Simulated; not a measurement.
# Na2Fe2O4, LDA: a self-consistent calculation at fixed positions

Program: an electronic-structure code (development build), plane waves with its own PAW datasets. The cell is disordered. It was generated, and needn't be a real material.

## Input

Lengths are in Å, energies in eV and positions fractional. Keys for the starting density, mixing and convergence are left out.

```yaml
crystal:
  lattice:
    - [3.893907, 0.273126, -1.683586]
    - [-0.06844, 4.822628, -0.365688]
    - [3.586589, 0.508055, 3.237111]
  atoms:
    - { symbol: Na, position: [0.585615, 0.915212, 0.545702] }
    - { symbol: Na, position: [0.51605, 0.316023, 0.14341] }
    - { symbol: Fe, position: [0.000429, 0.208817, 0.631902] }
    - { symbol: Fe, position: [0.445648, 0.436172, 0.671406] }
    - { symbol: O, position: [0.159908, 0.922434, 0.258979] }
    - { symbol: O, position: [0.592219, 0.761734, 0.005521] }
    - { symbol: O, position: [0.072845, 0.593394, 0.123981] }
    - { symbol: O, position: [0.012893, 0.704059, 0.825475] }
kpoints:
  mp_grid: { grid: [5, 4, 4], shift: [0.0, 0.0, 0.0] }
magnetization:
  spin_polarized: false
scf:
  occupations: { method: fermi_dirac }
  lower_state_search: "off"
hamiltonian:
  pseudopotentials: { kind: paw }
  xc: lda
basis:
  ecutwfc: 420
```

## Result

- Free energy: -13977.5233 eV per cell, -1747.1904 eV per atom (its zero depends on the PAW datasets)
- Energy extrapolated to zero smearing: -13977.3444 eV per cell
- Valence electrons: 74
- k-points at the start of the run: 42
- Spin: not polarised

Electrons near each atom are the smooth valence density's integral over a sphere (radii in Å: Na 1.40, Fe 1.40, O 0.95). The spheres may overlap, only waves up to 11 Å⁻¹ are summed, and the values aren't ionic charges.

| Atom | Electrons |
|---|---|
| Na 1 | 8.71 |
| Na 2 | 8.78 |
| Fe 3 | 15.47 |
| Fe 4 | 15.68 |
| O 5 | 5.40 |
| O 6 | 5.44 |
| O 7 | 5.39 |
| O 8 | 5.47 |

Long-wave Fourier components of the smooth valence density, as its integral over the cell times exp(-iG·r), in electrons:

| h k l | d, Å | Re | Im |
|---|---|---|---|
| 0 1 0 | 4.821 | -6.38 | -6.29 |
| 0 0 1 | 4.411 | -7.24 | 13.5 |
| 1 0 0 | 3.850 | -5.10 | -3.99 |
| 1 0 1 | 3.788 | -2.36 | 1.48 |
| 0 1 1 | 3.271 | -0.36 | 4.84 |
| 0 1 -1 | 3.237 | -14.3 | 16.9 |
| 1 1 0 | 3.116 | 6.11 | 4.85 |
| 1 1 1 | 3.097 | 0.05 | 10.8 |
| 1 -1 0 | 2.912 | 9.81 | 4.69 |
| 1 -1 1 | 2.873 | -19.2 | -3.96 |
| 1 0 -1 | 2.440 | 0.84 | -1.20 |
| 0 2 0 | 2.410 | -6.05 | 10.3 |
| 1 0 2 | 2.392 | -7.03 | 15.8 |
| 1 1 -1 | 2.211 | -3.47 | 5.19 |

This state isn't known to be the ground state.
